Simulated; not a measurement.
# Pb4As2O6Cl4, RPBE: a self-consistent calculation at fixed positions

Program: an electronic-structure code (development build), plane waves with its own PAW datasets. The cell is a known structure type with other elements put in, at an estimated volume, with no exact symmetry. It was generated, and needn't be a real material.

## Input

Lengths are in Å, energies in eV and positions fractional. Keys for the starting density, mixing and convergence are left out.

```yaml
crystal:
  lattice:
    - [6.32365061, 0.08088774, 0.02530249]
    - [0.06971986, 5.47837826, 0.031644]
    - [-0.07372215, 0.05180934, 9.31520934]
  atoms:
    - { symbol: Pb, position: [0.277615, 0.259639, 0.443196] }
    - { symbol: Pb, position: [0.720836, 0.724077, 0.557331] }
    - { symbol: Pb, position: [0.534532, 0.239325, 0.837114] }
    - { symbol: Pb, position: [0.46237, 0.757002, 0.17137] }
    - { symbol: As, position: [0.778931, 0.244078, 0.315982] }
    - { symbol: As, position: [0.2124, 0.735262, 0.684861] }
    - { symbol: O, position: [0.73428, 0.247922, 0.126612] }
    - { symbol: O, position: [0.25834, 0.74941, 0.876927] }
    - { symbol: O, position: [0.599238, 0.005259, 0.352452] }
    - { symbol: O, position: [0.396481, 0.519174, 0.647549] }
    - { symbol: O, position: [0.388993, 0.99929, 0.644433] }
    - { symbol: O, position: [0.592867, 0.487902, 0.356151] }
    - { symbol: Cl, position: [0.242395, 0.236273, 0.090267] }
    - { symbol: Cl, position: [0.779733, 0.751114, 0.902482] }
    - { symbol: Cl, position: [0.886735, 0.23926, 0.667319] }
    - { symbol: Cl, position: [0.118077, 0.749218, 0.332707] }
kpoints:
  mp_grid: { grid: [3, 4, 2], shift: [0.5, 0.0, 0.5] }
magnetization:
  spin_polarized: false
scf:
  occupations: { method: fermi_dirac, width: 0.1386 }
  lower_state_search: "off"
hamiltonian:
  pseudopotentials: { kind: paw }
  xc: rpbe
basis:
  ecutwfc: 420
```

## Result

- Free energy: -65159.5431 eV per cell, -4072.4714 eV per atom (its zero depends on the PAW datasets)
- Energy extrapolated to zero smearing: -65159.2795 eV per cell
- Valence electrons: 150
- k-points at the start of the run: 12
- Spin: not polarised

Electrons near each atom are the smooth valence density's integral over a sphere (radii in Å: Pb 1.40, As 1.40, O 0.95, Cl 1.28). The spheres may overlap, only waves up to 11 Å⁻¹ are summed, and the values aren't ionic charges.

| Atom | Electrons |
|---|---|
| Pb 1 | 11.81 |
| Pb 2 | 11.80 |
| Pb 3 | 11.77 |
| Pb 4 | 11.82 |
| As 5 | 15.17 |
| As 6 | 15.26 |
| O 7 | 5.55 |
| O 8 | 5.52 |
| O 9 | 5.72 |
| O 10 | 5.81 |
| O 11 | 5.65 |
| O 12 | 5.72 |
| Cl 13 | 6.14 |
| Cl 14 | 6.12 |
| Cl 15 | 6.23 |
| Cl 16 | 6.24 |

Long-wave Fourier components of the smooth valence density, as its integral over the cell times exp(-iG·r), in electrons:

| h k l | d, Å | Re | Im |
|---|---|---|---|
| 0 0 1 | 9.315 | -24.0 | -0.09 |
| 1 0 0 | 6.322 | -29.9 | -0.98 |
| 0 1 0 | 5.477 | -0.91 | -0.04 |
| 1 0 -1 | 5.241 | -18.3 | -1.88 |
| 1 0 1 | 5.221 | 14.4 | 1.99 |
| 0 1 1 | 4.745 | -13.9 | -2.04 |
| 0 1 -1 | 4.698 | 20.3 | 1.34 |
| 0 0 2 | 4.657 | -18.1 | 0.73 |
| 1 1 0 | 4.193 | 15.8 | 1.77 |
| 1 -1 0 | 4.088 | -16.4 | -0.88 |
| 1 1 1 | 3.832 | -6.98 | 0.41 |
| 1 1 -1 | 3.815 | 17.0 | 1.70 |
| 1 -1 -1 | 3.759 | -18.7 | -1.42 |
| 1 0 -2 | 3.757 | 16.9 | 0.31 |

This state isn't known to be the ground state.
